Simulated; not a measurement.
# Si4Ag4Sr2, PBE: a self-consistent calculation at fixed positions

Program: an electronic-structure code (development build), plane waves with its own PAW datasets. The cell is strained, with displaced atoms. It was generated, and needn't be a real material.

## Input

Lengths are in Å, energies in eV and positions fractional. Keys for the starting density, mixing and convergence are left out.

```yaml
crystal:
  lattice:
    - [-2.088074, 2.007566, 4.980638]
    - [4.285091, 0.013631, 0.039834]
    - [2.115337, 6.312182, -5.090231]
  atoms:
    - { symbol: Si, position: [0.093278, 0.421205, 0.297939] }
    - { symbol: Si, position: [0.587717, 0.418411, 0.817846] }
    - { symbol: Si, position: [0.423913, 0.611683, 0.186728] }
    - { symbol: Si, position: [0.92079, 0.60021, 0.70416] }
    - { symbol: Ag, position: [0.122593, 0.282797, 0.624254] }
    - { symbol: Ag, position: [0.617522, 0.237435, 0.131162] }
    - { symbol: Ag, position: [0.381315, 0.768665, 0.876058] }
    - { symbol: Ag, position: [0.875855, 0.743362, 0.368789] }
    - { symbol: Sr, position: [0.979919, 0.005613, 0.993531] }
    - { symbol: Sr, position: [0.491349, 0.988626, 0.502513] }
kpoints:
  mp_grid: { grid: [4, 5, 3], shift: [0.0, 0.0, 0.0] }
magnetization:
  spin_polarized: false
scf:
  occupations: { method: fermi_dirac, width: 0.0105 }
  lower_state_search: "off"
hamiltonian:
  pseudopotentials: { kind: paw }
  xc: pbe
basis:
  ecutwfc: 420
```

## Result

- Free energy: -39995.4652 eV per cell, -3999.5465 eV per atom (its zero depends on the PAW datasets)
- Energy extrapolated to zero smearing: -39995.4646 eV per cell
- Valence electrons: 112
- k-points at the start of the run: 31
- Spin: not polarised

Electrons near each atom are the smooth valence density's integral over a sphere (radii in Å: Si 1.40, Ag 1.40, Sr 1.40). The spheres may overlap, only waves up to 11 Å⁻¹ are summed, and the values aren't ionic charges.

| Atom | Electrons |
|---|---|
| Si 1 | 3.63 |
| Si 2 | 3.69 |
| Si 3 | 3.75 |
| Si 4 | 3.64 |
| Ag 5 | 18.33 |
| Ag 6 | 18.40 |
| Ag 7 | 18.41 |
| Ag 8 | 18.33 |
| Sr 9 | 8.21 |
| Sr 10 | 8.17 |

Long-wave Fourier components of the smooth valence density, as its integral over the cell times exp(-iG·r), in electrons:

| h k l | d, Å | Re | Im |
|---|---|---|---|
| 0 0 1 | 7.758 | 0.76 | -0.63 |
| 1 0 0 | 5.152 | -0.84 | 0.52 |
| 1 0 -1 | 5.026 | -48.4 | 0.78 |
| 0 1 0 | 3.969 | 4.95 | 1.01 |
| 1 -1 -1 | 3.915 | 10.1 | 0.69 |
| 0 0 2 | 3.879 | 4.32 | 0.42 |
| 1 0 1 | 3.808 | 5.48 | 1.54 |
| 0 1 1 | 3.756 | 4.17 | -0.92 |
| 1 -1 0 | 3.713 | -4.16 | 2.12 |
| 1 0 -2 | 3.658 | 0.55 | -1.81 |
| 0 1 -1 | 3.346 | 4.03 | 1.06 |
| 1 -1 -2 | 3.312 | -3.66 | 0.52 |
| 0 1 2 | 2.994 | -36.5 | 2.52 |
| 1 -1 1 | 2.974 | -36.5 | -1.82 |

This state isn't known to be the ground state.
